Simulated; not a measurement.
# LaRh3Ge, r2SCAN: a self-consistent calculation at fixed positions

Program: an electronic-structure code (development build), plane waves with its own PAW datasets. The cell is a known structure type with other elements put in, then strained and with its atoms displaced. It was generated, and needn't be a real material.

## Input

Lengths are in Å, energies in eV and positions fractional. Keys for the starting density, mixing and convergence are left out.

```yaml
crystal:
  lattice:
    - [4.372104, 0.079207, -0.074312]
    - [0.079207, 4.38133, -0.039912]
    - [-0.074312, -0.039912, 4.511802]
  atoms:
    - { symbol: La, position: [0.000155, 0.024984, 0.019482] }
    - { symbol: Rh, position: [0.015991, 0.479429, 0.522464] }
    - { symbol: Rh, position: [0.513576, 0.032343, 0.481713] }
    - { symbol: Rh, position: [0.500645, 0.485351, 0.01742] }
    - { symbol: Ge, position: [0.469284, 0.519979, 0.489215] }
kpoints:
  mp_grid: { grid: [4, 4, 4], shift: [0.5, 0.0, 0.0] }
magnetization:
  spin_polarized: false
scf:
  occupations: { method: fermi_dirac }
  lower_state_search: "off"
hamiltonian:
  pseudopotentials: { kind: paw }
  xc: r2scan
basis:
  ecutwfc: 500
```

## Result

- Free energy: -29814.1478 eV per cell, -5962.8296 eV per atom (its zero depends on the PAW datasets)
- Energy extrapolated to zero smearing: -29814.1392 eV per cell
- Valence electrons: 76
- k-points at the start of the run: 32
- Spin: not polarised

Electrons near each atom are the smooth valence density's integral over a sphere (radii in Å: La 1.40, Rh 1.40, Ge 1.40). The spheres may overlap, only waves up to 11 Å⁻¹ are summed, and the values aren't ionic charges.

| Atom | Electrons |
|---|---|
| La 1 | 8.25 |
| Rh 2 | 16.75 |
| Rh 3 | 16.67 |
| Rh 4 | 16.59 |
| Ge 5 | 15.05 |

Long-wave Fourier components of the smooth valence density, as its integral over the cell times exp(-iG·r), in electrons:

| h k l | d, Å | Re | Im |
|---|---|---|---|
| 0 0 1 | 4.509 | -18.5 | -2.79 |
| 0 1 0 | 4.379 | -18.6 | -5.37 |
| 1 0 0 | 4.368 | -18.3 | -2.40 |
| 1 0 -1 | 3.191 | 2.78 | -2.10 |
| 0 1 -1 | 3.168 | 3.25 | 2.19 |
| 1 1 0 | 3.149 | 3.35 | 3.89 |
| 0 1 1 | 3.115 | 2.83 | -0.68 |
| 1 0 1 | 3.087 | 2.94 | 6.32 |
| 1 -1 0 | 3.039 | 2.64 | 3.88 |
| 1 1 -1 | 2.627 | 21.6 | -0.40 |
| 1 1 1 | 2.539 | 21.4 | -4.84 |
| 1 -1 -1 | 2.533 | 21.6 | -2.05 |
| 1 -1 1 | 2.507 | 20.8 | -6.24 |
| 0 0 2 | 2.255 | 33.1 | -1.58 |

This state isn't known to be the ground state.
